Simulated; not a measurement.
# As2Mn2Rb2, a composed functional: a self-consistent calculation at fixed positions

Program: an electronic-structure code (development build), plane waves with its own PAW datasets. The cell matches entry 1521904 of the Crystallography Open Database, at 1.044 times its volume per atom.

## Input

Lengths are in Å, energies in eV and positions fractional. Keys for the starting density, mixing and convergence are left out.

```yaml
crystal:
  lattice:
    - [4.463336, 0.0, 0.0]
    - [0.0, 4.463336, 0.0]
    - [0.0, 0.0, 8.180078]
  atoms:
    - { symbol: As, position: [0.0, 0.5, 0.1884] }
    - { symbol: As, position: [0.5, 0.0, 0.8116] }
    - { symbol: Mn, position: [0.0, 0.0, 0.0], spin: 4.5 }
    - { symbol: Mn, position: [0.5, 0.5, 0.0], spin: -4.5 }
    - { symbol: Rb, position: [0.0, 0.5, 0.6434] }
    - { symbol: Rb, position: [0.5, 0.0, 0.3566] }
kpoints:
  mp_grid: { grid: [4, 4, 3], shift: [0, 0, 0] }
magnetization:
  spin_polarized: true
scf:
  occupations: { method: fermi_dirac, width: 0.0161 }
hamiltonian:
  pseudopotentials: { kind: paw }
  xc:
    exchange: pbe
    correlation: pbe
    exx: { coeff: 0.49, omega: 0.148 }
basis:
  ecutwfc: 420
```

## Result

- Free energy: -24062.5274 eV per cell, -4010.4212 eV per atom (its zero depends on the PAW datasets)
- Energy extrapolated to zero smearing: -24062.5274 eV per cell
- Valence electrons: 78
- k-points at the start of the run: 12
- Spin: collinear
- Total spin moment of the cell: about 0.0 μB

Electrons near each atom are the smooth valence density's integral over a sphere (radii in Å: As 1.40, Mn 1.40, Rb 1.40). The spheres may overlap, only waves up to 11 Å⁻¹ are summed, and the values aren't ionic charges. The spin moments are the program's own, from other spheres that don't overlap.

| Atom | Electrons | Spin moment, μB |
|---|---|---|
| As 1 | 14.18 | 0.00 |
| As 2 | 14.18 | 0.00 |
| Mn 3 | 13.87 | 4.58 |
| Mn 4 | 13.87 | -4.58 |
| Rb 5 | 7.49 | 0.00 |
| Rb 6 | 7.49 | 0.00 |

Long-wave Fourier components of the smooth valence density, as the integral over the cell of the density times exp(-iG·r), in electrons:

| h k l | d, Å | Re | Im |
|---|---|---|---|
| 0 0 1 | 8.180 | 29.2 | 0.00 |
| 0 0 2 | 4.090 | 3.84 | 0.00 |
| 0 1 1 | 3.918 | 0.00 | 13.4 |
| 0 1 -1 | 3.918 | 0.00 | -13.4 |
| 1 0 1 | 3.918 | 0.00 | -13.4 |
| 1 0 -1 | 3.918 | 0.00 | 13.4 |
| 1 1 0 | 3.156 | -8.68 | 0.00 |
| 1 -1 0 | 3.156 | -8.68 | 0.00 |
| 0 1 2 | 3.015 | 0.00 | 22.3 |
| 0 1 -2 | 3.015 | 0.00 | -22.3 |
| 1 0 2 | 3.015 | 0.00 | -22.3 |
| 1 0 -2 | 3.015 | 0.00 | 22.3 |
| 1 1 1 | 2.945 | 18.0 | 0.00 |
| 1 1 -1 | 2.945 | 18.0 | 0.00 |

This state isn't known to be the ground state.
